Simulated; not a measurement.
# SeAu2Mg, CAM-B3LYP: a self-consistent calculation at fixed positions

Program: an electronic-structure code (development build), plane waves with its own PAW datasets. The cell is a known structure type with other elements put in, then strained and with its atoms displaced. It was generated, and needn't be a real material.

## Input

Lengths are in Å, energies in eV and positions fractional. Keys for the starting density, mixing and convergence are left out.

```yaml
crystal:
  lattice:
    - [-0.003324, 3.315942, 3.37176]
    - [3.402368, 0.007818, 3.360619]
    - [3.408382, 3.310815, 0.001804]
  atoms:
    - { symbol: Se, position: [0.503456, 0.467055, 0.575673] }
    - { symbol: Au, position: [0.294111, 0.26848, 0.228115] }
    - { symbol: Au, position: [0.74027, 0.746046, 0.714147] }
    - { symbol: Mg, position: [0.027527, 0.060958, 0.948125] }
kpoints:
  mp_grid: { grid: [3, 3, 3], shift: [0, 0, 0] }
magnetization:
  spin_polarized: false
scf:
  occupations: { method: fermi_dirac, width: 0.0981 }
hamiltonian:
  pseudopotentials: { kind: paw }
  xc: cam_b3lyp
basis:
  ecutwfc: 420
```

## Result

The hybrid ran on the mesh above. Its free energy and density were then corrected to a 5×5×5 mesh, by adding the change that a BLYP run showed between the two meshes.

- Free energy: -33770.7530 eV per cell, -8442.6882 eV per atom (its zero depends on the PAW datasets)
- Valence electrons: 64
- k-points at the start of the run: 14
- Spin: not polarised

Electrons near each atom are the smooth valence density's integral over a sphere (radii in Å: Se 1.40, Au 1.40, Mg 1.40). The spheres may overlap, only waves up to 11 Å⁻¹ are summed, and the values aren't ionic charges.

| Atom | Electrons |
|---|---|
| Se 1 | 15.05 |
| Au 2 | 17.89 |
| Au 3 | 17.89 |
| Mg 4 | 8.95 |

Long-wave Fourier components of the smooth valence density, as its integral over the cell times exp(-iG·r), in electrons:

| h k l | d, Å | Re | Im |
|---|---|---|---|
| 1 0 0 | 3.887 | -9.49 | -0.57 |
| 1 1 1 | 3.882 | 3.56 | 1.97 |
| 0 0 1 | 3.879 | -4.93 | 7.97 |
| 0 1 0 | 3.870 | -6.97 | -5.43 |
| 0 1 1 | 3.407 | -6.90 | -7.01 |
| 1 1 0 | 3.365 | -7.02 | 2.00 |
| 1 0 1 | 3.309 | -7.40 | -6.17 |
| 1 0 -1 | 2.397 | 31.4 | -4.25 |
| 1 2 1 | 2.391 | 31.6 | -4.71 |
| 1 1 2 | 2.375 | 29.8 | -2.08 |
| 1 -1 0 | 2.373 | 33.1 | -1.86 |
| 2 1 1 | 2.364 | 30.7 | -6.55 |
| 0 1 -1 | 2.355 | 29.3 | -2.52 |
| 1 -1 -1 | 2.049 | -1.20 | -2.80 |

This state isn't known to be the ground state.
